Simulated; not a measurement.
# Pt3Se4Cs2, HSE06: a self-consistent calculation at fixed positions

Program: an electronic-structure code (development build), plane waves with its own PAW datasets. The cell is a known structure type with other elements put in, at an estimated volume. It was generated, and needn't be a real material.

## Input

Lengths are in Å, energies in eV and positions fractional. Keys for the starting density, mixing and convergence are left out.

```yaml
crystal:
  lattice:
    - [-5.591036, 0.0, 3.289753]
    - [5.591036, 0.0, 3.289753]
    - [0.0, 7.001666, 3.289753]
  atoms:
    - { symbol: Pt, position: [0.0, 0.0, 0.0] }
    - { symbol: Se, position: [0.719, 0.049, 0.232] }
    - { symbol: Se, position: [0.281, 0.951, 0.768] }
    - { symbol: Se, position: [0.951, 0.281, 0.768] }
    - { symbol: Se, position: [0.049, 0.719, 0.232] }
    - { symbol: Pt, position: [0.0, 0.5, 0.0] }
    - { symbol: Pt, position: [0.5, 0.0, 0.0] }
    - { symbol: Cs, position: [0.658, 0.658, 0.684] }
    - { symbol: Cs, position: [0.342, 0.342, 0.316] }
kpoints:
  mp_grid: { grid: [2, 2, 2], shift: [0, 0, 0] }
magnetization:
  spin_polarized: false
scf:
  occupations: { method: fermi_dirac }
hamiltonian:
  pseudopotentials: { kind: paw }
  xc: hse06
basis:
  ecutwfc: 420
```

## Result

The hybrid ran on the mesh above. Its free energy and density were then corrected to a 4×4×3 mesh, by adding the change that a PBE run showed between the two meshes.

- Free energy: -70816.6605 eV per cell, -7868.5178 eV per atom (its zero depends on the PAW datasets)
- Valence electrons: 136
- k-points at the start of the run: 5
- Spin: not polarised

Electrons near each atom are the smooth valence density's integral over a sphere (radii in Å: Pt 1.40, Se 1.40, Cs 1.40). The spheres may overlap, only waves up to 11 Å⁻¹ are summed, and the values aren't ionic charges.

| Atom | Electrons |
|---|---|
| Pt 1 | 17.16 |
| Se 2 | 15.20 |
| Se 3 | 15.20 |
| Se 4 | 15.20 |
| Se 5 | 15.20 |
| Pt 6 | 17.06 |
| Pt 7 | 17.06 |
| Cs 8 | 6.71 |
| Cs 9 | 6.71 |

Long-wave Fourier components of the smooth valence density, as its integral over the cell times exp(-iG·r), in electrons:

| h k l | d, Å | Re | Im |
|---|---|---|---|
| 0 0 1 | 7.002 | 49.9 | 0.00 |
| 1 -1 0 | 5.591 | -30.2 | 0.00 |
| 0 1 0 | 5.256 | 29.7 | 0.00 |
| 0 1 1 | 5.256 | 29.7 | 0.00 |
| 1 0 0 | 5.256 | 29.7 | 0.00 |
| 1 0 1 | 5.256 | 29.7 | 0.00 |
| 1 -1 1 | 4.369 | -20.9 | 0.00 |
| 1 -1 -1 | 4.369 | -20.9 | 0.00 |
| 0 1 2 | 3.604 | 6.32 | 0.00 |
| 0 1 -1 | 3.604 | 6.32 | 0.00 |
| 1 0 2 | 3.604 | 6.32 | 0.00 |
| 1 0 -1 | 3.604 | 6.32 | 0.00 |
| 0 0 2 | 3.501 | -14.6 | 0.00 |
| 1 1 1 | 3.290 | 41.2 | 0.00 |

This state isn't known to be the ground state.
